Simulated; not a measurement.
# SeW, r2SCAN with spin-orbit coupling: a self-consistent calculation at fixed positions

Program: an electronic-structure code (development build), plane waves with its own PAW datasets. The cell is a known structure type with other elements put in, then strained and with its atoms displaced. It was generated, and needn't be a real material.

## Input

Lengths are in Å, energies in eV and positions fractional. Keys for the starting density, mixing and convergence are left out.

```yaml
crystal:
  lattice:
    - [0.033064, 2.531948, 2.50312]
    - [2.592272, -0.002556, 2.538739]
    - [2.606984, 2.582279, -0.017268]
  atoms:
    - { symbol: Se, position: [0.551741, 0.453063, 0.498994] }
    - { symbol: W, position: [0.03566, 0.899609, 0.998016], spin: 1, spin_axis: [0.71046, 0.70372, -0.00471] }
kpoints:
  mp_grid: { grid: [6, 6, 6], shift: [0.5, 0.0, 0.5] }
magnetization:
  noncollinear: true
  spin_orbit: true
scf:
  occupations: { method: gaussian, width: 0.0297 }
hamiltonian:
  pseudopotentials: { kind: paw_fr }
  xc: r2scan
basis:
  ecutwfc: 500
```

## Result

- Free energy: -15845.3467 eV per cell, -7922.6733 eV per atom (its zero depends on the PAW datasets)
- Energy extrapolated to zero smearing: -15845.3461 eV per cell
- Valence electrons: 30
- k-points at the start of the run: 216
- Spin: spinor wavefunctions
- Total spin moment of the cell: about (1.1, 1.1, 0.0) μB

Electrons near each atom are the smooth valence density's integral over a sphere (radii in Å: Se 1.40, W 1.40). The spheres may overlap, only waves up to 11 Å⁻¹ are summed, and the values aren't ionic charges. The spin moments are the program's own, under a smooth weight round each atom that overlaps its neighbours', so an atom can show some of a neighbour's spin and they needn't add up to the total.

| Atom | Electrons | Spin moment (x, y, z), μB |
|---|---|---|
| Se 1 | 15.71 | 0.07, 0.07, 0.00 |
| W 2 | 12.67 | 0.71, 0.70, 0.00 |

Long-wave Fourier components of the smooth valence density, as its integral over the cell times exp(-iG·r), in electrons:

| h k l | d, Å | Re | Im |
|---|---|---|---|
| 0 0 1 | 2.984 | -3.49 | 0.03 |
| 0 1 0 | 2.962 | -4.47 | 1.24 |
| 1 1 1 | 2.956 | -4.15 | 3.32 |
| 1 0 0 | 2.906 | -3.13 | 1.84 |
| 0 1 1 | 2.583 | 14.2 | 6.58 |
| 1 0 1 | 2.558 | 15.1 | -4.30 |
| 1 1 0 | 2.529 | 15.0 | 2.08 |
| 1 1 2 | 1.835 | 10.1 | 1.25 |
| 0 1 -1 | 1.817 | 9.35 | 3.85 |
| 1 2 1 | 1.814 | 8.35 | 4.64 |
| 1 -1 0 | 1.801 | 7.75 | -6.43 |
| 1 0 -1 | 1.800 | 9.63 | -3.00 |
| 2 1 1 | 1.780 | 9.45 | -1.76 |
| 1 2 2 | 1.561 | -4.62 | 0.21 |

This state isn't known to be the ground state.
